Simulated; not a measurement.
# S8SnMo6, r2SCAN: a self-consistent calculation at fixed positions

Program: an electronic-structure code (development build), plane waves with its own PAW datasets. The cell matches entry 1529760 of the Crystallography Open Database, at 1.030 times its volume per atom.

## Input

Lengths are in Å, energies in eV and positions fractional. Keys for the starting density, mixing and convergence are left out.

```yaml
crystal:
  lattice:
    - [6.59249336, 0.0, 0.0]
    - [0.03452297, 6.59240246, 0.0]
    - [0.03452297, 0.03434116, 6.59231155]
  atoms:
    - { symbol: S, position: [0.37939, 0.12593, 0.74358] }
    - { symbol: S, position: [0.74358, 0.37939, 0.12593] }
    - { symbol: S, position: [0.12593, 0.74358, 0.37939] }
    - { symbol: S, position: [0.62061, 0.87407, 0.25642] }
    - { symbol: S, position: [0.25642, 0.62061, 0.87407] }
    - { symbol: S, position: [0.87407, 0.25642, 0.62061] }
    - { symbol: S, position: [0.24117, 0.24117, 0.24117] }
    - { symbol: S, position: [0.75883, 0.75883, 0.75883] }
    - { symbol: Sn, position: [0.0, 0.0, 0.0] }
    - { symbol: Mo, position: [0.22509, 0.41632, 0.56109] }
    - { symbol: Mo, position: [0.56109, 0.22509, 0.41632] }
    - { symbol: Mo, position: [0.41632, 0.56109, 0.22509] }
    - { symbol: Mo, position: [0.77491, 0.58368, 0.43891] }
    - { symbol: Mo, position: [0.43891, 0.77491, 0.58368] }
    - { symbol: Mo, position: [0.58368, 0.43891, 0.77491] }
kpoints:
  mp_grid: { grid: [3, 3, 3], shift: [0.0, 0.0, 0.0] }
magnetization:
  spin_polarized: false
scf:
  occupations: { method: gaussian, width: 0.2084 }
  lower_state_search: "off"
hamiltonian:
  pseudopotentials: { kind: paw }
  xc: r2scan
basis:
  ecutwfc: 500
```

## Result

- Free energy: -43101.9931 eV per cell, -2873.4662 eV per atom (its zero depends on the PAW datasets)
- Energy extrapolated to zero smearing: -43101.8887 eV per cell
- Valence electrons: 146
- k-points at the start of the run: 6
- Spin: not polarised

Electrons near each atom are the smooth valence density's integral over a sphere (radii in Å: S 1.32, Sn 1.40, Mo 1.40). The spheres may overlap, only waves up to 11 Å⁻¹ are summed, and the values aren't ionic charges.

| Atom | Electrons |
|---|---|
| S 1 | 5.49 |
| S 2 | 5.49 |
| S 3 | 5.49 |
| S 4 | 5.49 |
| S 5 | 5.49 |
| S 6 | 5.49 |
| S 7 | 5.56 |
| S 8 | 5.56 |
| Sn 9 | 11.92 |
| Mo 10 | 12.85 |
| Mo 11 | 12.85 |
| Mo 12 | 12.85 |
| Mo 13 | 12.85 |
| Mo 14 | 12.85 |
| Mo 15 | 12.85 |

Long-wave Fourier components of the smooth valence density, as its integral over the cell times exp(-iG·r), in electrons:

| h k l | d, Å | Re | Im |
|---|---|---|---|
| 1 0 0 | 6.592 | -27.8 | 0.00 |
| 0 0 1 | 6.592 | -27.8 | 0.00 |
| 0 1 0 | 6.592 | -27.8 | 0.00 |
| 1 0 1 | 4.674 | 18.2 | 0.00 |
| 0 1 1 | 4.674 | 18.2 | 0.00 |
| 1 1 0 | 4.674 | 18.2 | 0.00 |
| 0 1 -1 | 4.649 | 17.2 | 0.00 |
| 1 0 -1 | 4.649 | 17.2 | 0.00 |
| 1 -1 0 | 4.649 | 17.2 | 0.00 |
| 1 1 1 | 3.826 | 24.8 | 0.00 |
| 1 1 -1 | 3.800 | 14.0 | 0.00 |
| 1 -1 1 | 3.800 | 14.0 | 0.00 |
| 1 -1 -1 | 3.800 | 14.0 | 0.00 |
| 2 0 0 | 3.296 | 1.41 | 0.00 |

This state isn't known to be the ground state.
